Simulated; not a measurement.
# N6Rb4B2Li2, r2SCAN: a self-consistent calculation at fixed positions

Program: an electronic-structure code (development build), plane waves with its own PAW datasets. The cell is a known structure type with other elements put in, at an estimated volume. It was generated, and needn't be a real material.

## Input

Lengths are in Å, energies in eV and positions fractional. Keys for the starting density, mixing and convergence are left out.

```yaml
crystal:
  lattice:
    - [4.600963, 3.193523, 0.0]
    - [4.600963, -3.193523, 0.0]
    - [1.681019, 0.0, -7.538973]
  atoms:
    - { symbol: "N", position: [0.9067, 0.5765, 0.9137] }
    - { symbol: "N", position: [0.4235, 0.0933, 0.0863] }
    - { symbol: Rb, position: [0.0, 0.0, 0.0] }
    - { symbol: B, position: [0.4888, 0.2146, 0.2167] }
    - { symbol: B, position: [0.7854, 0.5112, 0.7833] }
    - { symbol: Li, position: [0.5423, 0.7355, 0.0305] }
    - { symbol: Li, position: [0.2645, 0.4577, 0.9695] }
    - { symbol: Rb, position: [0.4933, 0.1593, 0.6755] }
    - { symbol: Rb, position: [0.8407, 0.5067, 0.3245] }
    - { symbol: "N", position: [0.5051, 0.6299, 0.7868] }
    - { symbol: "N", position: [0.3701, 0.4949, 0.2132] }
    - { symbol: "N", position: [0.6768, 0.0606, 0.3337] }
    - { symbol: "N", position: [0.9394, 0.3232, 0.6663] }
    - { symbol: Rb, position: [0.1646, 0.8354, 0.5] }
kpoints:
  mp_grid: { grid: [4, 4, 3], shift: [0.0, 0.0, 0.0] }
magnetization:
  spin_polarized: false
scf:
  occupations: { method: fermi_dirac }
  lower_state_search: "off"
hamiltonian:
  pseudopotentials: { kind: paw }
  xc: r2scan
basis:
  ecutwfc: 500
```

## Result

- Free energy: -16143.5990 eV per cell, -1153.1142 eV per atom (its zero depends on the PAW datasets)
- Energy extrapolated to zero smearing: -16143.3921 eV per cell
- Valence electrons: 78
- k-points at the start of the run: 17
- Spin: not polarised

Electrons near each atom are the smooth valence density's integral over a sphere (radii in Å: N 1.02, Rb 1.40, B 1.15, Li 1.40). The spheres may overlap, only waves up to 11 Å⁻¹ are summed, and the values aren't ionic charges.

| Atom | Electrons |
|---|---|
| N 1 | 4.84 |
| N 2 | 4.84 |
| Rb 3 | 7.55 |
| B 4 | 4.46 |
| B 5 | 4.46 |
| Li 6 | 3.41 |
| Li 7 | 3.41 |
| Rb 8 | 7.52 |
| Rb 9 | 7.52 |
| N 10 | 4.81 |
| N 11 | 4.81 |
| N 12 | 4.79 |
| N 13 | 4.79 |
| Rb 14 | 7.49 |

Long-wave Fourier components of the smooth valence density, as its integral over the cell times exp(-iG·r), in electrons:

| h k l | d, Å | Re | Im |
|---|---|---|---|
| 0 0 1 | 7.539 | 5.03 | 0.00 |
| 0 1 0 | 5.205 | -2.89 | -2.78 |
| 1 0 0 | 5.205 | -2.89 | 2.78 |
| 1 0 1 | 4.561 | -1.54 | 0.65 |
| 0 1 1 | 4.561 | -1.54 | -0.65 |
| 1 1 0 | 4.491 | -0.30 | 0.00 |
| 1 1 1 | 4.290 | 4.69 | 0.00 |
| 0 1 -1 | 4.051 | -1.19 | 3.52 |
| 1 0 -1 | 4.051 | -1.19 | -3.52 |
| 0 0 2 | 3.769 | -2.26 | 0.00 |
| 1 1 -1 | 3.535 | -11.0 | 0.00 |
| 1 1 2 | 3.257 | 7.12 | 0.00 |
| 1 0 2 | 3.254 | 2.67 | -0.66 |
| 0 1 2 | 3.254 | 2.67 | 0.66 |

This state isn't known to be the ground state.
